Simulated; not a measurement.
# Bi2YIO4Pt, r2SCAN with spin-orbit coupling: a self-consistent calculation at fixed positions

Program: an electronic-structure code (development build), plane waves with its own PAW datasets. The cell is a crystal's, with a point defect. It was generated, and needn't be a real material.

## Input

Lengths are in Å, energies in eV and positions fractional. Keys for the starting density, mixing and convergence are left out.

```yaml
crystal:
  lattice:
    - [4.065481, 0.034553, -0.122712]
    - [0.034553, 4.012748, 0.139096]
    - [-0.300729, 0.340879, 10.170855]
  atoms:
    - { symbol: Bi, position: [0.46618, 0.465602, 0.760462] }
    - { symbol: Bi, position: [0.492816, 0.487787, 0.246942] }
    - { symbol: "Y", position: [0.026331, 0.996519, 0.005648] }
    - { symbol: I, position: [0.011649, 0.007312, 0.503414] }
    - { symbol: O, position: [0.524747, 0.003772, 0.863226] }
    - { symbol: O, position: [0.973796, 0.536273, 0.869894] }
    - { symbol: O, position: [0.559476, 0.947365, 0.130067] }
    - { symbol: O, position: [0.010732, 0.507688, 0.135473] }
    - { symbol: Pt, position: [0.324589, 0.466994, 0.498142] }
kpoints:
  mp_grid: { grid: [5, 5, 2], shift: [0.0, 0.5, 0.0] }
magnetization:
  noncollinear: true
  spin_orbit: true
scf:
  occupations: { method: methfessel_paxton, width: 0.0414 }
hamiltonian:
  pseudopotentials: { kind: paw_fr }
  xc: r2scan
basis:
  ecutwfc: 500
```

## Result

- Free energy: -50913.3578 eV per cell, -5657.0398 eV per atom (its zero depends on the PAW datasets)
- Energy extrapolated to zero smearing: -50913.3578 eV per cell
- Valence electrons: 100
- k-points at the start of the run: 26
- Spin: spinor wavefunctions, with every site's spin moment under 0.01 μB

Electrons near each atom are the smooth valence density's integral over a sphere (radii in Å: Bi 1.40, Y 1.40, I 1.40, O 0.95, Pt 1.40). The spheres may overlap, only waves up to 11 Å⁻¹ are summed, and the values aren't ionic charges.

| Atom | Electrons |
|---|---|
| Bi 1 | 12.82 |
| Bi 2 | 12.79 |
| Y 3 | 8.78 |
| I 4 | 15.49 |
| O 5 | 5.69 |
| O 6 | 5.64 |
| O 7 | 5.67 |
| O 8 | 5.68 |
| Pt 9 | 17.48 |

Long-wave Fourier components of the smooth valence density, as its integral over the cell times exp(-iG·r), in electrons:

| h k l | d, Å | Re | Im |
|---|---|---|---|
| 0 0 1 | 10.139 | -6.19 | -0.21 |
| 0 0 2 | 5.069 | 11.6 | 0.25 |
| 1 0 0 | 4.059 | -6.46 | -13.5 |
| 0 1 0 | 4.005 | -13.9 | -3.09 |
| 1 0 -1 | 3.850 | -1.39 | 13.7 |
| 0 1 1 | 3.816 | 8.39 | 6.24 |
| 1 0 1 | 3.692 | 1.30 | 13.0 |
| 0 1 -1 | 3.640 | 4.50 | 4.22 |
| 0 0 3 | 3.380 | -35.0 | -0.32 |
| 1 0 -2 | 3.267 | 27.7 | -8.34 |
| 0 1 2 | 3.254 | 22.8 | -2.14 |
| 1 0 2 | 3.079 | 26.7 | -11.7 |
| 0 1 -2 | 3.042 | 19.2 | 0.96 |
| 1 1 0 | 2.880 | 14.0 | 14.2 |

This state isn't known to be the ground state.
